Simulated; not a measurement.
# Ta2Cr4, a composed functional: a self-consistent calculation at fixed positions

Program: an electronic-structure code (development build), plane waves with its own PAW datasets. The cell is a known structure type with other elements put in, at an estimated volume. It was generated, and needn't be a real material.

## Input

Lengths are in Å, energies in eV and positions fractional. Keys for the starting density, mixing and convergence are left out.

```yaml
crystal:
  lattice:
    - [0.0, 3.529186, 3.529186]
    - [3.529186, 0.0, 3.529186]
    - [3.529186, 3.529186, 0.0]
  atoms:
    - { symbol: Ta, position: [0.0, 0.0, 0.0] }
    - { symbol: Ta, position: [0.25, 0.25, 0.25] }
    - { symbol: Cr, position: [0.625, 0.625, 0.625] }
    - { symbol: Cr, position: [0.125, 0.625, 0.625] }
    - { symbol: Cr, position: [0.625, 0.625, 0.125] }
    - { symbol: Cr, position: [0.625, 0.125, 0.625] }
kpoints:
  mp_grid: { grid: [3, 3, 3], shift: [0, 0, 0] }
magnetization:
  spin_polarized: false
scf:
  occupations: { method: fermi_dirac }
hamiltonian:
  pseudopotentials: { kind: paw }
  xc:
    exchange: hjs_pbesol
    correlation: pbesol
    exx: { coeff: 0.183, omega: 0.231 }
basis:
  ecutwfc: 420
```

## Result

The hybrid ran on the mesh above. Its free energy and density were then corrected to a 5×5×5 mesh, by adding the change that a PBEsol run showed between the two meshes.

- Free energy: -33076.3825 eV per cell, -5512.7304 eV per atom (its zero depends on the PAW datasets)
- Valence electrons: 82
- k-points at the start of the run: 4
- Spin: not polarised

Electrons near each atom are the smooth valence density's integral over a sphere (radii in Å: Ta 1.40, Cr 1.40). The spheres may overlap, only waves up to 11 Å⁻¹ are summed, and the values aren't ionic charges.

| Atom | Electrons |
|---|---|
| Ta 1 | 11.05 |
| Ta 2 | 11.05 |
| Cr 3 | 13.81 |
| Cr 4 | 13.81 |
| Cr 5 | 13.81 |
| Cr 6 | 13.81 |

Long-wave Fourier components of the smooth valence density, as its integral over the cell times exp(-iG·r), in electrons:

| h k l | d, Å | Re | Im |
|---|---|---|---|
| 0 0 1 | 4.075 | -6.97 | 6.97 |
| 0 1 0 | 4.075 | -6.97 | 6.97 |
| 1 0 0 | 4.075 | -6.97 | 6.97 |
| 1 1 1 | 4.075 | -6.97 | -6.97 |
| 1 2 1 | 2.495 | 10.1 | 0.00 |
| 2 1 1 | 2.495 | 10.1 | 0.00 |
| 0 1 -1 | 2.495 | 10.1 | 0.00 |
| 1 0 -1 | 2.495 | 10.1 | 0.00 |
| 1 1 2 | 2.495 | 10.1 | 0.00 |
| 1 -1 0 | 2.495 | 10.1 | 0.00 |
| 1 2 2 | 2.128 | 13.6 | -13.6 |
| 2 1 2 | 2.128 | 13.6 | -13.6 |
| 0 1 2 | 2.128 | 13.6 | 13.6 |
| 0 2 1 | 2.128 | 13.6 | 13.6 |

This state isn't known to be the ground state.
